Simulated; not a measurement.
# O4Zr2, a composed functional: a self-consistent calculation at fixed positions

Program: an electronic-structure code (development build), plane waves with its own PAW datasets. The cell is strained, with displaced atoms. It was generated, and needn't be a real material.

## Input

Lengths are in Å, energies in eV and positions fractional. Keys for the starting density, mixing and convergence are left out.

```yaml
crystal:
  lattice:
    - [3.51407066, -0.01380753, -0.01893819]
    - [-0.01380753, 3.48984682, 0.02232488]
    - [-0.02732305, 0.03220919, 5.11141005]
  atoms:
    - { symbol: O, position: [0.99905148, 0.47252921, 0.06823142] }
    - { symbol: O, position: [0.98478059, 0.50957306, 0.54569817] }
    - { symbol: O, position: [0.48110414, 0.01332104, 0.44467731] }
    - { symbol: O, position: [0.45809276, 0.01394025, 0.94953012] }
    - { symbol: Zr, position: [0.98751408, 0.98154928, 0.02169456] }
    - { symbol: Zr, position: [0.49006499, 0.52394492, 0.49036816] }
kpoints:
  mp_grid: { grid: [3, 3, 2], shift: [0, 0, 0] }
magnetization:
  spin_polarized: false
scf:
  occupations: { method: fermi_dirac, width: 0.0124 }
hamiltonian:
  pseudopotentials: { kind: paw }
  xc:
    exchange: hjs_pbesol
    correlation: pbesol
    exx: { coeff: 0.334, omega: 0.236 }
basis:
  ecutwfc: 420
```

## Result

The hybrid ran on the mesh above. Its free energy and density were then corrected to a 5×5×4 mesh, by adding the change that a PBEsol run showed between the two meshes.

- Free energy: -10556.8012 eV per cell, -1759.4669 eV per atom (its zero depends on the PAW datasets)
- Valence electrons: 48
- k-points at the start of the run: 10
- Spin: not polarised

Electrons near each atom are the smooth valence density's integral over a sphere (radii in Å: O 0.95, Zr 1.40). The spheres may overlap, only waves up to 11 Å⁻¹ are summed, and the values aren't ionic charges.

| Atom | Electrons |
|---|---|
| O 1 | 6.17 |
| O 2 | 6.13 |
| O 3 | 6.17 |
| O 4 | 6.11 |
| Zr 5 | 12.42 |
| Zr 6 | 12.45 |

Long-wave Fourier components of the smooth valence density, as its integral over the cell times exp(-iG·r), in electrons:

| h k l | d, Å | Re | Im |
|---|---|---|---|
| 0 0 1 | 5.111 | -0.30 | -2.65 |
| 1 0 0 | 3.514 | 0.20 | -1.29 |
| 0 1 0 | 3.490 | 0.07 | 0.41 |
| 1 0 -1 | 2.910 | 11.1 | 0.66 |
| 0 1 1 | 2.899 | 11.3 | -1.18 |
| 1 0 1 | 2.881 | 11.2 | -1.06 |
| 0 1 -1 | 2.865 | 11.7 | -1.18 |
| 0 0 2 | 2.555 | 22.5 | -1.03 |
| 1 -1 0 | 2.486 | -6.46 | -1.34 |
| 1 1 0 | 2.466 | -6.73 | -1.21 |
| 1 -1 -1 | 2.250 | -0.24 | -0.24 |
| 1 1 1 | 2.223 | 0.17 | -0.02 |
| 1 -1 1 | 2.221 | 0.92 | -0.55 |
| 1 1 -1 | 2.220 | 0.14 | 0.36 |

This state isn't known to be the ground state.
